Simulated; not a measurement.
# Ba4Ni4F16, r2SCAN: a self-consistent calculation at fixed positions

Program: an electronic-structure code (development build), plane waves with its own PAW datasets. The cell is a slab in vacuum. It was generated, and needn't be a real material.

## Input

Lengths are in Å, energies in eV and positions fractional. Keys for the starting density, mixing and convergence are left out.

```yaml
crystal:
  lattice:
    - [7.524201, 0.0, 0.0]
    - [1.22547, -3.903408, 0.0]
    - [0.0, 0.0, 22.57668]
  atoms:
    - { symbol: Ba, position: [0.706635, 0.149123, 0.154568] }
    - { symbol: Ba, position: [0.66098, 0.130985, 0.40364] }
    - { symbol: Ba, position: [0.284975, 0.854522, 0.021574] }
    - { symbol: Ba, position: [0.263463, 0.835626, 0.275399] }
    - { symbol: Ni, position: [0.179565, 0.401432, 0.15302] }
    - { symbol: Ni, position: [0.156045, 0.397873, 0.417153] }
    - { symbol: Ni, position: [0.826737, 0.560908, 0.03557] }
    - { symbol: Ni, position: [0.784381, 0.572625, 0.287429] }
    - { symbol: F, position: [0.366694, 0.33927, 0.210552] }
    - { symbol: F, position: [0.352694, 0.266565, 0.464136] }
    - { symbol: F, position: [0.608394, 0.717646, 0.078394] }
    - { symbol: F, position: [0.593191, 0.701745, 0.339187] }
    - { symbol: F, position: [0.302842, 0.382294, 0.077503] }
    - { symbol: F, position: [0.333594, 0.331536, 0.349324] }
    - { symbol: F, position: [0.659001, 0.677277, 0.2108] }
    - { symbol: F, position: [0.636697, 0.658679, 0.47932] }
    - { symbol: F, position: [0.936933, 0.561763, 0.11552] }
    - { symbol: F, position: [0.950547, 0.5187, 0.366198] }
    - { symbol: F, position: [0.039492, 0.467171, 0.241333] }
    - { symbol: F, position: [0.017706, 0.469805, 0.501776] }
    - { symbol: F, position: [0.141196, 0.942022, 0.161168] }
    - { symbol: F, position: [0.133819, 0.944255, 0.415801] }
    - { symbol: F, position: [0.855667, 0.03683, 0.029947] }
    - { symbol: F, position: [0.829202, 0.156441, 0.292416] }
kpoints:
  mp_grid: { grid: [3, 5, 1], shift: [0.0, 0.0, 0.0] }
magnetization:
  spin_polarized: false
scf:
  occupations: { method: fermi_dirac }
  lower_state_search: "off"
hamiltonian:
  pseudopotentials: { kind: paw }
  xc: r2scan
basis:
  ecutwfc: 500
```

## Result

- Free energy: -60208.6819 eV per cell, -2508.6951 eV per atom (its zero depends on the PAW datasets)
- Energy extrapolated to zero smearing: -60208.3883 eV per cell
- Valence electrons: 224
- k-points at the start of the run: 8
- Spin: not polarised

Electrons near each atom are the smooth valence density's integral over a sphere (radii in Å: Ba 1.40, Ni 1.38, F 0.96). The spheres may overlap, only waves up to 11 Å⁻¹ are summed, and the values aren't ionic charges.

| Atom | Electrons |
|---|---|
| Ba 1 | 7.37 |
| Ba 2 | 7.37 |
| Ba 3 | 7.37 |
| Ba 4 | 7.35 |
| Ni 5 | 17.91 |
| Ni 6 | 18.02 |
| Ni 7 | 17.70 |
| Ni 8 | 18.68 |
| F 9 | 6.78 |
| F 10 | 6.69 |
| F 11 | 6.78 |
| F 12 | 6.80 |
| F 13 | 6.79 |
| F 14 | 6.74 |
| F 15 | 6.78 |
| F 16 | 6.61 |
| F 17 | 6.76 |
| F 18 | 6.74 |
| F 19 | 6.72 |
| F 20 | 6.50 |
| F 21 | 6.73 |
| F 22 | 6.67 |
| F 23 | 6.70 |
| F 24 | 6.85 |

Long-wave Fourier components of the smooth valence density, as its integral over the cell times exp(-iG·r), in electrons:

| h k l | d, Å | Re | Im |
|---|---|---|---|
| 0 0 1 | 22.577 | 4.11 | -138 |
| 0 0 2 | 11.288 | 7.37 | -1.55 |
| 0 0 3 | 7.526 | 4.25 | -46.6 |
| 1 0 0 | 7.179 | 28.4 | 0.65 |
| 1 0 1 | 6.841 | 4.00 | -2.29 |
| 1 0 -1 | 6.841 | 4.10 | 28.7 |
| 1 0 2 | 6.058 | 3.29 | -7.28 |
| 1 0 -2 | 6.058 | 6.18 | -0.10 |
| 0 0 4 | 5.644 | 4.29 | -3.15 |
| 1 0 3 | 5.194 | -17.2 | 24.9 |
| 1 0 -3 | 5.194 | 16.4 | 41.9 |
| 0 0 5 | 4.515 | 4.70 | -25.5 |
| 1 0 4 | 4.437 | 43.7 | 28.9 |
| 1 0 -4 | 4.437 | -47.7 | 24.5 |

This state isn't known to be the ground state.
